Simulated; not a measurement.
# Dy4Ge4Al2, PBE: a self-consistent calculation at fixed positions

Program: an electronic-structure code (development build), plane waves with its own PAW datasets. The cell is strained, with displaced atoms. It was generated, and needn't be a real material.

## Input

Lengths are in Å, energies in eV and positions fractional. Keys for the starting density, mixing and convergence are left out.

```yaml
crystal:
  lattice:
    - [6.691793, 0.119785, -0.068919]
    - [0.119785, 6.752801, 0.048487]
    - [-0.042133, 0.029642, 4.330188]
  atoms:
    - { symbol: Dy, position: [0.176011, 0.681267, 0.516049] }
    - { symbol: Dy, position: [0.332235, 0.180525, 0.489654] }
    - { symbol: Dy, position: [0.829624, 0.321177, 0.514995] }
    - { symbol: Dy, position: [0.670825, 0.823837, 0.506869] }
    - { symbol: Ge, position: [0.630209, 0.129199, 0.997614] }
    - { symbol: Ge, position: [0.868914, 0.631021, 0.995268] }
    - { symbol: Ge, position: [0.370742, 0.878897, 0.001308] }
    - { symbol: Ge, position: [0.128198, 0.37514, 0.991581] }
    - { symbol: Al, position: [0.009469, 0.001244, 0.999792] }
    - { symbol: Al, position: [0.488363, 0.49661, 0.001184] }
kpoints:
  mp_grid: { grid: [3, 3, 4], shift: [0.5, 0.5, 0.0] }
magnetization:
  spin_polarized: false
scf:
  occupations: { method: fermi_dirac }
  lower_state_search: "off"
hamiltonian:
  pseudopotentials: { kind: paw }
  xc: pbe
basis:
  ecutwfc: 420
```

## Result

- Free energy: -60668.5251 eV per cell, -6066.8525 eV per atom (its zero depends on the PAW datasets)
- Energy extrapolated to zero smearing: -60667.0763 eV per cell
- Valence electrons: 142
- k-points at the start of the run: 19
- Spin: not polarised

Electrons near each atom are the smooth valence density's integral over a sphere (radii in Å: Dy 1.40, Ge 1.40, Al 1.40). The spheres may overlap, only waves up to 11 Å⁻¹ are summed, and the values aren't ionic charges.

| Atom | Electrons |
|---|---|
| Dy 1 | 18.01 |
| Dy 2 | 18.04 |
| Dy 3 | 18.01 |
| Dy 4 | 18.03 |
| Ge 5 | 13.26 |
| Ge 6 | 13.26 |
| Ge 7 | 13.29 |
| Ge 8 | 13.30 |
| Al 9 | 2.14 |
| Al 10 | 2.13 |

Long-wave Fourier components of the smooth valence density, as the integral over the cell of the density times exp(-iG·r), in electrons:

| h k l | d, Å | Re | Im |
|---|---|---|---|
| 0 1 0 | 6.749 | 0.66 | -0.28 |
| 1 0 0 | 6.688 | -0.76 | -0.22 |
| 1 1 0 | 4.838 | -32.7 | 0.53 |
| 1 -1 0 | 4.668 | -33.0 | -0.10 |
| 0 0 1 | 4.329 | -13.7 | 3.75 |
| 1 0 -1 | 3.668 | 1.94 | -1.92 |
| 0 1 1 | 3.668 | -1.21 | -1.93 |
| 0 1 -1 | 3.620 | 1.11 | 1.83 |
| 1 0 1 | 3.601 | -0.59 | 2.16 |
| 0 2 0 | 3.374 | -33.7 | 0.79 |
| 2 0 0 | 3.344 | -30.8 | 0.84 |
| 1 1 -1 | 3.233 | -7.51 | -1.04 |
| 1 1 1 | 3.219 | -7.89 | 1.04 |
| 1 -1 -1 | 3.213 | -5.28 | 2.04 |

This state isn't known to be the ground state. Spin polarisation was switched off, and a magnetic state may lie much lower.
